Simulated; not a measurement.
# MnO2H2, a composed functional: a self-consistent calculation at fixed positions

Program: an electronic-structure code (development build), plane waves with its own PAW datasets. The cell is a known structure type with other elements put in, at an estimated volume. It was generated, and needn't be a real material.

## Input

Lengths are in Å, energies in eV and positions fractional. Keys for the starting density, mixing and convergence are left out.

```yaml
crystal:
  lattice:
    - [3.23268295, 0.0, 0.0]
    - [-1.61634098, 2.79958869, 0.0]
    - [0.0, 0.0, 4.72117772]
  atoms:
    - { symbol: Mn, position: [0.0, 0.0, 0.0], spin: 4.5 }
    - { symbol: O, position: [0.3333, 0.6667, 0.2246], spin: 0.0 }
    - { symbol: O, position: [0.6667, 0.3333, 0.7754], spin: 0.0 }
    - { symbol: H, position: [0.3333, 0.6667, 0.429], spin: 0.0 }
    - { symbol: H, position: [0.6667, 0.3333, 0.571], spin: 0.0 }
kpoints:
  mp_grid: { grid: [6, 6, 4], shift: [0, 0, 0] }
magnetization:
  spin_polarized: true
scf:
  occupations: { method: fermi_dirac }
hamiltonian:
  pseudopotentials: { kind: paw }
  xc:
    exchange: pbe
    correlation: pbe
    exx: { coeff: 0.36, omega: 0.153 }
basis:
  ecutwfc: 420
```

## Result

- Free energy: -5066.4173 eV per cell, -1013.2835 eV per atom (its zero depends on the PAW datasets)
- Energy extrapolated to zero smearing: -5066.4173 eV per cell
- Valence electrons: 29
- k-points at the start of the run: 47
- Spin: collinear
- Total spin moment of the cell: about 5.0 μB

Electrons near each atom are the smooth valence density's integral over a sphere (radii in Å: Mn 1.40, O 0.95, H 0.66). The spheres may overlap, only waves up to 11 Å⁻¹ are summed, and the values aren't ionic charges. The spin moments are the program's own, from other spheres that don't overlap.

| Atom | Electrons | Spin moment, μB |
|---|---|---|
| Mn 1 | 14.25 | 4.29 |
| O 2 | 5.94 | 0.04 |
| O 3 | 5.94 | 0.04 |
| H 4 | 1.07 | 0.00 |
| H 5 | 1.07 | 0.00 |

Long-wave Fourier components of the smooth valence density, as its integral over the cell times exp(-iG·r), in electrons:

| h k l | d, Å | Re | Im |
|---|---|---|---|
| 0 0 1 | 4.721 | 13.0 | 0.00 |
| 0 1 0 | 2.800 | 5.13 | 0.00 |
| 1 0 0 | 2.800 | 5.13 | 0.00 |
| 1 -1 0 | 2.800 | 5.13 | 0.00 |
| 0 1 1 | 2.408 | 15.6 | 0.00 |
| 0 1 -1 | 2.408 | 1.89 | 0.00 |
| 1 0 1 | 2.408 | 1.89 | 0.00 |
| 1 0 -1 | 2.408 | 15.6 | 0.00 |
| 1 -1 1 | 2.408 | 15.6 | 0.00 |
| 1 -1 -1 | 2.408 | 1.89 | 0.00 |
| 0 0 2 | 2.361 | 2.05 | 0.00 |
| 1 0 2 | 1.805 | 8.21 | 0.00 |
| 1 0 -2 | 1.805 | 10.2 | 0.00 |
| 0 1 2 | 1.805 | 10.2 | 0.00 |

This state isn't known to be the ground state.
